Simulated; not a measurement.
# CK, BLYP: a self-consistent calculation at fixed positions

Program: an electronic-structure code (development build), plane waves with its own PAW datasets. The cell is a crystal's, with a point defect. It was generated, and needn't be a real material.

## Input

Lengths are in Å, energies in eV and positions fractional. Keys for the starting density, mixing and convergence are left out.

```yaml
crystal:
  lattice:
    - [2.787584, 2.543415, 0.132034]
    - [2.815717, -2.573284, 0.061073]
    - [-0.42256, -0.049279, -3.653857]
  atoms:
    - { symbol: C, position: [0.508392, 0.402196, 0.617134] }
    - { symbol: K, position: [0.962816, 0.968555, 0.961651] }
kpoints:
  mp_grid: { grid: [5, 5, 5], shift: [0.0, 0.5, 0.5] }
magnetization:
  spin_polarized: false
scf:
  occupations: { method: fermi_dirac }
  lower_state_search: "off"
hamiltonian:
  pseudopotentials: { kind: paw }
  xc: blyp
basis:
  ecutwfc: 420
```

## Result

- Free energy: -1790.2370 eV per cell, -895.1185 eV per atom (its zero depends on the PAW datasets)
- Energy extrapolated to zero smearing: -1790.1859 eV per cell
- Valence electrons: 13
- k-points at the start of the run: 63
- Spin: not polarised

Electrons near each atom are the smooth valence density's integral over a sphere (radii in Å: C 1.06, K 1.40). The spheres may overlap, only waves up to 11 Å⁻¹ are summed, and the values aren't ionic charges.

| Atom | Electrons |
|---|---|
| C 1 | 3.08 |
| K 2 | 7.88 |

Long-wave Fourier components of the smooth valence density, as its integral over the cell times exp(-iG·r), in electrons:

| h k l | d, Å | Re | Im |
|---|---|---|---|
| 0 1 0 | 3.787 | 3.58 | -0.46 |
| 1 0 0 | 3.732 | 2.98 | 1.53 |
| 0 0 1 | 3.636 | 3.68 | 3.24 |
| 1 0 -1 | 2.778 | 6.25 | 1.22 |
| 1 1 0 | 2.772 | 5.94 | 3.00 |
| 0 1 -1 | 2.736 | 5.03 | 1.74 |
| 1 -1 0 | 2.558 | 5.65 | -0.97 |
| 0 1 1 | 2.523 | 5.48 | 1.58 |
| 1 0 1 | 2.460 | 4.79 | 0.67 |
| 1 1 -1 | 2.382 | 3.48 | -0.71 |
| 1 -1 -1 | 2.120 | 2.06 | -0.75 |
| 1 -1 1 | 2.064 | 2.89 | 1.99 |
| 1 1 1 | 2.061 | 1.39 | 2.16 |
| 0 2 0 | 1.893 | 2.72 | 1.88 |

This state isn't known to be the ground state.
